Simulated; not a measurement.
# S4Al2Cu2, a composed functional: a self-consistent calculation at fixed positions

Program: an electronic-structure code (development build), plane waves with its own PAW datasets. The cell is strained, with displaced atoms. It was generated, and needn't be a real material.

## Input

Lengths are in Å, energies in eV and positions fractional. Keys for the starting density, mixing and convergence are left out.

```yaml
crystal:
  lattice:
    - [0.088447, 4.915803, -0.088796]
    - [5.344447, 0.088447, -0.0449]
    - [2.760484, 2.589217, -5.191191]
  atoms:
    - { symbol: S, position: [0.366681, 0.392711, 0.75382] }
    - { symbol: S, position: [0.619634, 0.126841, 0.26293] }
    - { symbol: S, position: [0.882201, 0.859173, 0.749057] }
    - { symbol: S, position: [0.143677, 0.619487, 0.250875] }
    - { symbol: Al, position: [0.511843, 0.498586, 0.991771] }
    - { symbol: Al, position: [0.266962, 0.759793, 0.493227] }
    - { symbol: Cu, position: [0.001317, 0.989908, 0.005158] }
    - { symbol: Cu, position: [0.748087, 0.250246, 0.496059] }
kpoints:
  mp_grid: { grid: [4, 4, 4], shift: [0.5, 0.0, 0.0] }
magnetization:
  spin_polarized: false
scf:
  occupations: { method: fermi_dirac }
  lower_state_search: "off"
hamiltonian:
  pseudopotentials: { kind: paw }
  xc:
    exchange: { pbe: { weight: 1.0, kappa: 0.635, mu: 0.235 } }
    correlation: lyp
basis:
  ecutwfc: 420
```

## Result

- Free energy: -17959.0494 eV per cell, -2244.8812 eV per atom (its zero depends on the PAW datasets)
- Energy extrapolated to zero smearing: -17959.0494 eV per cell
- Valence electrons: 68
- k-points at the start of the run: 32
- Spin: not polarised

Electrons near each atom are the smooth valence density's integral over a sphere (radii in Å: S 1.32, Al 1.40, Cu 1.40). The spheres may overlap, only waves up to 11 Å⁻¹ are summed, and the values aren't ionic charges.

| Atom | Electrons |
|---|---|
| S 1 | 5.71 |
| S 2 | 5.76 |
| S 3 | 5.72 |
| S 4 | 5.68 |
| Al 5 | 2.83 |
| Al 6 | 2.90 |
| Cu 7 | 18.89 |
| Cu 8 | 18.96 |

Long-wave Fourier components of the smooth valence density, as the integral over the cell of the density times exp(-iG·r), in electrons:

| h k l | d, Å | Re | Im |
|---|---|---|---|
| 0 0 1 | 5.121 | -0.32 | -0.95 |
| 0 1 1 | 4.768 | 13.9 | 15.5 |
| 0 1 0 | 4.705 | 14.6 | -13.8 |
| 1 0 1 | 4.490 | 16.0 | -15.5 |
| 1 0 0 | 4.370 | 14.7 | 14.5 |
| 1 1 1 | 3.678 | 0.01 | -0.53 |
| 1 -1 0 | 3.555 | -0.07 | -0.93 |
| 1 1 2 | 3.042 | 29.7 | -10.4 |
| 1 -1 1 | 2.941 | 30.2 | 9.39 |
| 1 1 0 | 2.937 | 30.0 | 11.3 |
| 1 -1 -1 | 2.901 | 29.6 | -10.8 |
| 0 1 2 | 2.898 | 15.6 | -14.2 |
| 0 1 -1 | 2.856 | 14.5 | 15.7 |
| 1 0 2 | 2.850 | 12.9 | 12.9 |

This state isn't known to be the ground state.
